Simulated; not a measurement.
# Al4Th2, PBE: a self-consistent calculation at fixed positions

Program: an electronic-structure code (development build), plane waves with its own PAW datasets. The cell is disordered. It was generated, and needn't be a real material.

## Input

Lengths are in Å, energies in eV and positions fractional. Keys for the starting density, mixing and convergence are left out.

```yaml
crystal:
  lattice:
    - [5.088917, -0.296563, 0.461204]
    - [-0.154657, 5.062742, 0.696167]
    - [-0.143786, 0.61735, 6.067444]
  atoms:
    - { symbol: Al, position: [0.812439, 0.961661, 0.778393] }
    - { symbol: Al, position: [0.778229, 0.502529, 0.247712] }
    - { symbol: Al, position: [0.01076, 0.567981, 0.58614] }
    - { symbol: Al, position: [0.174792, 0.817525, 0.039044] }
    - { symbol: Th, position: [0.484694, 0.420431, 0.843595] }
    - { symbol: Th, position: [0.264595, 0.130937, 0.406696] }
kpoints:
  mp_grid: { grid: [4, 4, 3], shift: [0.0, 0.0, 0.5] }
magnetization:
  spin_polarized: false
scf:
  occupations: { method: fermi_dirac }
  lower_state_search: "off"
hamiltonian:
  pseudopotentials: { kind: paw }
  xc: pbe
basis:
  ecutwfc: 420
```

## Result

- Free energy: -28615.7752 eV per cell, -4769.2959 eV per atom (its zero depends on the PAW datasets)
- Energy extrapolated to zero smearing: -28615.6826 eV per cell
- Valence electrons: 36
- k-points at the start of the run: 26
- Spin: not polarised

Electrons near each atom are the smooth valence density's integral over a sphere (radii in Å: Al 1.40, Th 1.40). The spheres may overlap, only waves up to 11 Å⁻¹ are summed, and the values aren't ionic charges.

| Atom | Electrons |
|---|---|
| Al 1 | 2.07 |
| Al 2 | 2.07 |
| Al 3 | 2.25 |
| Al 4 | 2.07 |
| Th 5 | 8.62 |
| Th 6 | 8.57 |

Long-wave Fourier components of the smooth valence density, as the integral over the cell of the density times exp(-iG·r), in electrons:

| h k l | d, Å | Re | Im |
|---|---|---|---|
| 0 0 1 | 5.908 | -1.79 | 2.95 |
| 1 0 0 | 5.087 | -4.95 | -6.86 |
| 0 1 0 | 4.947 | -2.47 | -6.56 |
| 0 1 1 | 4.346 | -5.47 | -2.36 |
| 1 0 1 | 4.019 | -6.35 | -0.01 |
| 1 -1 0 | 3.722 | 7.60 | -7.59 |
| 1 0 -1 | 3.710 | -0.35 | 7.21 |
| 0 1 -1 | 3.409 | -3.63 | 6.23 |
| 1 1 0 | 3.393 | 0.29 | 0.25 |
| 1 -1 -1 | 3.340 | 1.75 | -0.52 |
| 1 1 1 | 3.269 | 1.13 | 8.12 |
| 1 -1 1 | 2.988 | -1.19 | 2.97 |
| 0 0 2 | 2.954 | -0.24 | 6.03 |
| 0 1 2 | 2.859 | 6.01 | -0.30 |

This state isn't known to be the ground state.
